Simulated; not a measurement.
# B2O8Ge2Li2, r2SCAN: a self-consistent calculation at fixed positions

Program: an electronic-structure code (development build), plane waves with its own PAW datasets. The cell is strained, with displaced atoms. It was generated, and needn't be a real material.

## Input

Lengths are in Å, energies in eV and positions fractional. Keys for the starting density, mixing and convergence are left out.

```yaml
crystal:
  lattice:
    - [-2.254324, 2.243784, 3.42448]
    - [4.502778, -0.000387, -0.003577]
    - [2.253551, 6.719907, -3.417518]
  atoms:
    - { symbol: B, position: [0.105904, 0.250851, 0.634771] }
    - { symbol: B, position: [0.621121, 0.233016, 0.12031] }
    - { symbol: O, position: [0.339836, 0.298696, 0.071691] }
    - { symbol: O, position: [0.859385, 0.324626, 0.578446] }
    - { symbol: O, position: [0.216758, 0.127246, 0.487013] }
    - { symbol: O, position: [0.739377, 0.145794, 0.013466] }
    - { symbol: O, position: [0.000729, 0.902057, 0.790063] }
    - { symbol: O, position: [0.559689, 0.973982, 0.286545] }
    - { symbol: O, position: [0.376112, 0.574917, 0.662095] }
    - { symbol: O, position: [0.864246, 0.572703, 0.146397] }
    - { symbol: Ge, position: [0.026992, 0.024571, 0.98475] }
    - { symbol: Ge, position: [0.504258, 0.020022, 0.498065] }
    - { symbol: Li, position: [0.283478, 0.563476, 0.260039] }
    - { symbol: Li, position: [0.733658, 0.47752, 0.754168] }
kpoints:
  mp_grid: { grid: [5, 5, 3], shift: [0.5, 0.5, 0.5] }
magnetization:
  spin_polarized: false
scf:
  occupations: { method: fermi_dirac }
  lower_state_search: "off"
hamiltonian:
  pseudopotentials: { kind: paw }
  xc: r2scan
basis:
  ecutwfc: 500
```

## Result

- Free energy: -13885.7100 eV per cell, -991.8364 eV per atom (its zero depends on the PAW datasets)
- Energy extrapolated to zero smearing: -13885.7100 eV per cell
- Valence electrons: 88
- k-points at the start of the run: 38
- Spin: not polarised

Electrons near each atom are the smooth valence density's integral over a sphere (radii in Å: B 1.15, O 0.95, Ge 1.40, Li 1.40). The spheres may overlap, only waves up to 11 Å⁻¹ are summed, and the values aren't ionic charges.

| Atom | Electrons |
|---|---|
| B 1 | 4.87 |
| B 2 | 6.10 |
| O 3 | 5.97 |
| O 4 | 5.99 |
| O 5 | 5.96 |
| O 6 | 6.16 |
| O 7 | 5.89 |
| O 8 | 6.00 |
| O 9 | 5.88 |
| O 10 | 5.90 |
| Ge 11 | 15.13 |
| Ge 12 | 14.94 |
| Li 13 | 3.56 |
| Li 14 | 3.76 |

Long-wave Fourier components of the smooth valence density, as the integral over the cell of the density times exp(-iG·r), in electrons:

| h k l | d, Å | Re | Im |
|---|---|---|---|
| 0 0 1 | 7.493 | 0.78 | 0.67 |
| 1 0 0 | 4.068 | 0.65 | 0.56 |
| 1 -1 0 | 3.863 | -0.54 | -1.62 |
| 0 1 1 | 3.859 | -1.73 | -2.02 |
| 1 -1 -1 | 3.764 | 21.3 | -13.3 |
| 0 1 0 | 3.759 | 19.8 | -14.0 |
| 1 0 1 | 3.752 | 20.5 | 15.3 |
| 0 0 2 | 3.746 | 19.9 | -13.3 |
| 1 0 -1 | 3.421 | 16.6 | -3.17 |
| 1 -1 1 | 3.177 | 17.8 | 4.54 |
| 0 1 2 | 3.176 | 15.1 | -3.52 |
| 1 -1 -2 | 3.018 | -0.20 | -5.01 |
| 0 1 -1 | 3.014 | 1.11 | 0.88 |
| 1 0 2 | 2.920 | 2.90 | -1.15 |

This state isn't known to be the ground state.
